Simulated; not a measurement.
# HfGeSe4Li2, PBE with spin-orbit coupling: a self-consistent calculation at fixed positions

Program: an electronic-structure code (development build), plane waves with its own PAW datasets. The cell is a known structure type with other elements put in, at an estimated volume, with no exact symmetry. It was generated, and needn't be a real material.

## Input

Lengths are in Å, energies in eV and positions fractional. Keys for the starting density, mixing and convergence are left out.

```yaml
crystal:
  lattice:
    - [-3.30949932, 3.29846689, 3.89475138]
    - [3.26407195, -3.28463266, 3.84435485]
    - [3.32948121, 3.30461356, -3.88298624]
  atoms:
    - { symbol: Hf, position: [0.985523, 0.956491, 0.97873] }
    - { symbol: Ge, position: [0.495258, 0.431921, 0.989426] }
    - { symbol: Se, position: [0.413846, 0.487412, 0.610508] }
    - { symbol: Se, position: [0.506028, 0.087766, 0.026759] }
    - { symbol: Se, position: [0.886659, 0.899779, 0.406379] }
    - { symbol: Se, position: [0.150348, 0.560879, 0.007032] }
    - { symbol: Li, position: [0.735059, 0.24957, 0.500743] }
    - { symbol: Li, position: [0.27095, 0.739046, 0.476647] }
kpoints:
  mp_grid: { grid: [4, 4, 4], shift: [0.5, 0.5, 0.5] }
magnetization:
  noncollinear: true
  spin_orbit: true
scf:
  occupations: { method: cold, width: 0.1079 }
hamiltonian:
  pseudopotentials: { kind: paw_fr }
  xc: pbe
basis:
  ecutwfc: 420
```

## Result

- Free energy: -42324.2307 eV per cell, -5290.5288 eV per atom (its zero depends on the PAW datasets)
- Energy extrapolated to zero smearing: -42324.2306 eV per cell
- Valence electrons: 110
- k-points at the start of the run: 32
- Spin: spinor wavefunctions, with every site's spin moment under 0.01 μB

Electrons near each atom are the smooth valence density's integral over a sphere (radii in Å: Hf 1.40, Ge 1.40, Se 1.40, Li 1.40). The spheres may overlap, only waves up to 11 Å⁻¹ are summed, and the values aren't ionic charges.

| Atom | Electrons |
|---|---|
| Hf 1 | 23.61 |
| Ge 2 | 13.28 |
| Se 3 | 15.15 |
| Se 4 | 15.26 |
| Se 5 | 15.04 |
| Se 6 | 15.15 |
| Li 7 | 3.02 |
| Li 8 | 3.23 |

Long-wave Fourier components of the smooth valence density, as its integral over the cell times exp(-iG·r), in electrons:

| h k l | d, Å | Re | Im |
|---|---|---|---|
| 1 0 -1 | 5.048 | -3.35 | -1.89 |
| 1 0 0 | 5.032 | 2.37 | -7.11 |
| 0 1 -1 | 5.014 | 6.18 | 7.34 |
| 0 1 0 | 4.990 | 6.37 | 5.98 |
| 0 0 1 | 4.680 | 33.3 | 1.54 |
| 1 -1 0 | 4.651 | 29.5 | -0.49 |
| 1 1 -1 | 3.869 | -2.25 | 5.31 |
| 1 -1 1 | 3.301 | -9.02 | -6.02 |
| 1 -1 -1 | 3.297 | -3.56 | -17.3 |
| 2 0 -1 | 2.991 | 33.2 | -27.8 |
| 1 1 -2 | 2.990 | 21.9 | 29.0 |
| 1 1 0 | 2.974 | 28.1 | 43.9 |
| 0 2 -1 | 2.959 | 25.0 | -17.1 |
| 1 0 -2 | 2.770 | 15.9 | -26.9 |

This state isn't known to be the ground state.
